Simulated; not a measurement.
# Ru2LuB2, PBE: a self-consistent calculation at fixed positions

Program: an electronic-structure code (development build), plane waves with its own PAW datasets. The cell is a known structure type with other elements put in, at an estimated volume. It was generated, and needn't be a real material.

## Input

Lengths are in Å, energies in eV and positions fractional. Keys for the starting density, mixing and convergence are left out.

```yaml
crystal:
  lattice:
    - [0.0, 3.8211454, 0.0]
    - [3.8211454, 0.0, 0.0]
    - [1.9105727, 1.9105727, -4.43054823]
  atoms:
    - { symbol: Ru, position: [0.75, 0.25, 0.5], spin: 2, spin_axis: [-0.50811, 0.65418, -0.56024] }
    - { symbol: Ru, position: [0.25, 0.75, 0.5], spin: 2, spin_axis: [-0.04569, -0.91714, 0.39594] }
    - { symbol: Lu, position: [0.0, 0.0, 0.0] }
    - { symbol: B, position: [0.371, 0.371, 0.258] }
    - { symbol: B, position: [0.629, 0.629, 0.742] }
kpoints:
  mp_grid: { grid: [5, 5, 4], shift: [0.0, 0.0, 0.0] }
magnetization:
  noncollinear: true
  spin_orbit: false
scf:
  occupations: { method: fermi_dirac }
hamiltonian:
  pseudopotentials: { kind: paw }
  xc: pbe
basis:
  ecutwfc: 420
```

## Result

- Free energy: -26803.7117 eV per cell, -5360.7423 eV per atom (its zero depends on the PAW datasets)
- Energy extrapolated to zero smearing: -26803.6521 eV per cell
- Valence electrons: 63
- k-points at the start of the run: 33
- Spin: spinor wavefunctions, with every site's spin moment under 0.01 μB

Electrons near each atom are the smooth valence density's integral over a sphere (radii in Å: Ru 1.40, Lu 1.40, B 1.15). The spheres may overlap, only waves up to 11 Å⁻¹ are summed, and the values aren't ionic charges.

| Atom | Electrons |
|---|---|
| Ru 1 | 15.65 |
| Ru 2 | 15.65 |
| Lu 3 | 23.00 |
| B 4 | 2.95 |
| B 5 | 2.95 |

Long-wave Fourier components of the smooth valence density, as the integral over the cell of the density times exp(-iG·r), in electrons:

| h k l | d, Å | Re | Im |
|---|---|---|---|
| 0 0 1 | 4.431 | -4.81 | 0.00 |
| 0 1 0 | 3.509 | 16.3 | 0.00 |
| 0 1 1 | 3.509 | 16.3 | 0.00 |
| 1 0 0 | 3.509 | 16.3 | 0.00 |
| 1 0 1 | 3.509 | 16.3 | 0.00 |
| 1 1 1 | 2.702 | 0.97 | 0.00 |
| 1 -1 0 | 2.702 | 0.96 | 0.00 |
| 0 1 2 | 2.337 | 15.7 | 0.00 |
| 0 1 -1 | 2.337 | 15.7 | 0.00 |
| 1 0 2 | 2.337 | 15.7 | 0.00 |
| 1 0 -1 | 2.337 | 15.7 | 0.00 |
| 1 1 0 | 2.307 | 28.5 | 0.00 |
| 1 1 2 | 2.307 | 28.5 | 0.00 |
| 1 -1 1 | 2.307 | 28.5 | 0.00 |

This state isn't known to be the ground state.
